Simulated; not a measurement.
# Ni8Sb8Mn8, r2SCAN: a self-consistent calculation at fixed positions

Program: an electronic-structure code (development build), plane waves with its own PAW datasets. The cell is strained, with displaced atoms. It was generated, and needn't be a real material.

## Input

Lengths are in Å, energies in eV and positions fractional. Keys for the starting density, mixing and convergence are left out.

```yaml
crystal:
  lattice:
    - [-2.863856, 5.853449, 2.858151]
    - [5.92709, -0.088941, 6.093561]
    - [2.922579, 6.001114, -3.094756]
  atoms:
    - { symbol: Ni, position: [0.121015, 0.245818, 0.121139] }
    - { symbol: Ni, position: [0.131696, 0.753687, 0.121528] }
    - { symbol: Ni, position: [0.616801, 0.751981, 0.631085] }
    - { symbol: Ni, position: [0.63093, 0.003926, 0.123102] }
    - { symbol: Ni, position: [0.612935, 0.248722, 0.627293] }
    - { symbol: Ni, position: [0.626416, 0.501034, 0.124432] }
    - { symbol: Ni, position: [0.127199, 0.497367, 0.626676] }
    - { symbol: Ni, position: [0.124255, 0.993055, 0.62846] }
    - { symbol: Sb, position: [0.248148, 0.507741, 0.252105] }
    - { symbol: Sb, position: [0.244858, 0.000931, 0.259251] }
    - { symbol: Sb, position: [0.750402, 0.747577, 0.250098] }
    - { symbol: Sb, position: [0.751015, 0.009125, 0.743735] }
    - { symbol: Sb, position: [0.750471, 0.250032, 0.251417] }
    - { symbol: Sb, position: [0.751381, 0.497354, 0.754148] }
    - { symbol: Sb, position: [0.252458, 0.255638, 0.7517] }
    - { symbol: Sb, position: [0.259262, 0.745903, 0.747872] }
    - { symbol: Mn, position: [0.997392, 0.001962, 0.997726] }
    - { symbol: Mn, position: [0.999261, 0.487076, 0.003899] }
    - { symbol: Mn, position: [0.50261, 0.499583, 0.496243] }
    - { symbol: Mn, position: [0.507669, 0.745626, 0.00338] }
    - { symbol: Mn, position: [0.503743, 0.001191, 0.50522] }
    - { symbol: Mn, position: [0.499885, 0.247531, 0.001172] }
    - { symbol: Mn, position: [0.001196, 0.250695, 0.502101] }
    - { symbol: Mn, position: [0.996457, 0.749994, 0.501475] }
kpoints:
  mp_grid: { grid: [3, 2, 3], shift: [0.5, 0.5, 0.0] }
magnetization:
  spin_polarized: false
scf:
  occupations: { method: gaussian, width: 0.1445 }
  lower_state_search: "off"
hamiltonian:
  pseudopotentials: { kind: paw }
  xc: r2scan
basis:
  ecutwfc: 500
```

## Result

- Free energy: -129972.7598 eV per cell, -5415.5317 eV per atom (its zero depends on the PAW datasets)
- Energy extrapolated to zero smearing: -129972.4822 eV per cell
- Valence electrons: 384
- k-points at the start of the run: 9
- Spin: not polarised

Electrons near each atom are the smooth valence density's integral over a sphere (radii in Å: Ni 1.38, Sb 1.40, Mn 1.40). The spheres may overlap, only waves up to 11 Å⁻¹ are summed, and the values aren't ionic charges.

| Atom | Electrons |
|---|---|
| Ni 1 | 17.97 |
| Ni 2 | 17.93 |
| Ni 3 | 17.98 |
| Ni 4 | 17.92 |
| Ni 5 | 18.04 |
| Ni 6 | 18.01 |
| Ni 7 | 17.98 |
| Ni 8 | 17.95 |
| Sb 9 | 13.24 |
| Sb 10 | 13.24 |
| Sb 11 | 13.24 |
| Sb 12 | 13.26 |
| Sb 13 | 13.27 |
| Sb 14 | 13.24 |
| Sb 15 | 13.29 |
| Sb 16 | 13.28 |
| Mn 17 | 14.34 |
| Mn 18 | 14.35 |
| Mn 19 | 14.36 |
| Mn 20 | 14.34 |
| Mn 21 | 14.36 |
| Mn 22 | 14.34 |
| Mn 23 | 14.32 |
| Mn 24 | 14.32 |

Long-wave Fourier components of the smooth valence density, as its integral over the cell times exp(-iG·r), in electrons:

| h k l | d, Å | Re | Im |
|---|---|---|---|
| 0 1 0 | 8.496 | -0.06 | -1.75 |
| 0 0 1 | 6.909 | 0.48 | 1.67 |
| 1 0 0 | 6.686 | -1.34 | 0.39 |
| 1 0 1 | 5.924 | 2.94 | -0.07 |
| 0 1 -1 | 5.454 | -1.73 | -2.12 |
| 1 1 0 | 5.282 | 2.66 | -0.66 |
| 0 1 1 | 5.272 | 0.06 | -0.96 |
| 1 -1 0 | 5.227 | -0.15 | 2.56 |
| 1 -1 1 | 4.906 | -0.07 | 0.99 |
| 1 1 1 | 4.813 | -0.84 | -4.65 |
| 0 2 0 | 4.248 | -0.28 | -0.70 |
| 1 0 -1 | 4.147 | -0.17 | 3.96 |
| 1 1 -1 | 3.768 | 2.19 | -1.29 |
| 1 -1 -1 | 3.687 | 1.93 | 2.02 |

This state isn't known to be the ground state.
